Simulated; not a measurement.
# Pd4Lu4Pb2, PBE: a self-consistent calculation at fixed positions

Program: an electronic-structure code (development build), plane waves with its own PAW datasets. The cell is strained, with displaced atoms. It was generated, and needn't be a real material.

## Input

Lengths are in Å, energies in eV and positions fractional. Keys for the starting density, mixing and convergence are left out.

```yaml
crystal:
  lattice:
    - [7.698551, -0.006966, 0.040106]
    - [-0.006966, 7.761968, 0.010362]
    - [0.018559, 0.004795, 3.551337]
  atoms:
    - { symbol: Pd, position: [0.389032, 0.879786, 0.98687] }
    - { symbol: Pd, position: [0.126644, 0.374136, 0.031895] }
    - { symbol: Pd, position: [0.641132, 0.120489, 0.992778] }
    - { symbol: Pd, position: [0.86578, 0.63298, 0.991788] }
    - { symbol: Lu, position: [0.173509, 0.672972, 0.479029] }
    - { symbol: Lu, position: [0.331288, 0.166656, 0.545062] }
    - { symbol: Lu, position: [0.835765, 0.332449, 0.486569] }
    - { symbol: Lu, position: [0.671124, 0.824517, 0.521106] }
    - { symbol: Pb, position: [0.002653, 0.997331, 0.012162] }
    - { symbol: Pb, position: [0.501015, 0.499025, 0.999491] }
kpoints:
  mp_grid: { grid: [3, 3, 5], shift: [0.0, 0.5, 0.0] }
magnetization:
  spin_polarized: false
scf:
  occupations: { method: fermi_dirac }
  lower_state_search: "off"
hamiltonian:
  pseudopotentials: { kind: paw }
  xc: pbe
basis:
  ecutwfc: 420
```

## Result

- Free energy: -110641.4036 eV per cell, -11064.1404 eV per atom (its zero depends on the PAW datasets)
- Energy extrapolated to zero smearing: -110641.2908 eV per cell
- Valence electrons: 200
- k-points at the start of the run: 23
- Spin: not polarised

Electrons near each atom are the smooth valence density's integral over a sphere (radii in Å: Pd 1.40, Lu 1.40, Pb 1.40). The spheres may overlap, only waves up to 11 Å⁻¹ are summed, and the values aren't ionic charges.

| Atom | Electrons |
|---|---|
| Pd 1 | 17.45 |
| Pd 2 | 17.40 |
| Pd 3 | 17.41 |
| Pd 4 | 17.42 |
| Lu 5 | 22.87 |
| Lu 6 | 22.90 |
| Lu 7 | 22.91 |
| Lu 8 | 22.98 |
| Pb 9 | 12.13 |
| Pb 10 | 12.11 |

Long-wave Fourier components of the smooth valence density, as its integral over the cell times exp(-iG·r), in electrons:

| h k l | d, Å | Re | Im |
|---|---|---|---|
| 0 1 0 | 7.762 | 1.15 | 1.62 |
| 1 0 0 | 7.698 | -0.32 | 2.16 |
| 1 -1 0 | 5.471 | -26.7 | 2.22 |
| 1 1 0 | 5.461 | -30.0 | -1.93 |
| 0 2 0 | 3.881 | -23.4 | 0.05 |
| 2 0 0 | 3.849 | -24.7 | 1.03 |
| 0 0 1 | 3.551 | -4.05 | 2.79 |
| 1 -2 0 | 3.468 | 15.3 | -2.10 |
| 1 2 0 | 3.463 | -19.2 | -0.47 |
| 2 -1 0 | 3.451 | -18.2 | 0.18 |
| 2 1 0 | 3.446 | 19.8 | 0.30 |
| 1 0 1 | 3.237 | -1.65 | -6.58 |
| 0 1 1 | 3.233 | 2.06 | 6.65 |
| 0 1 -1 | 3.226 | 1.15 | -7.80 |

This state isn't known to be the ground state.
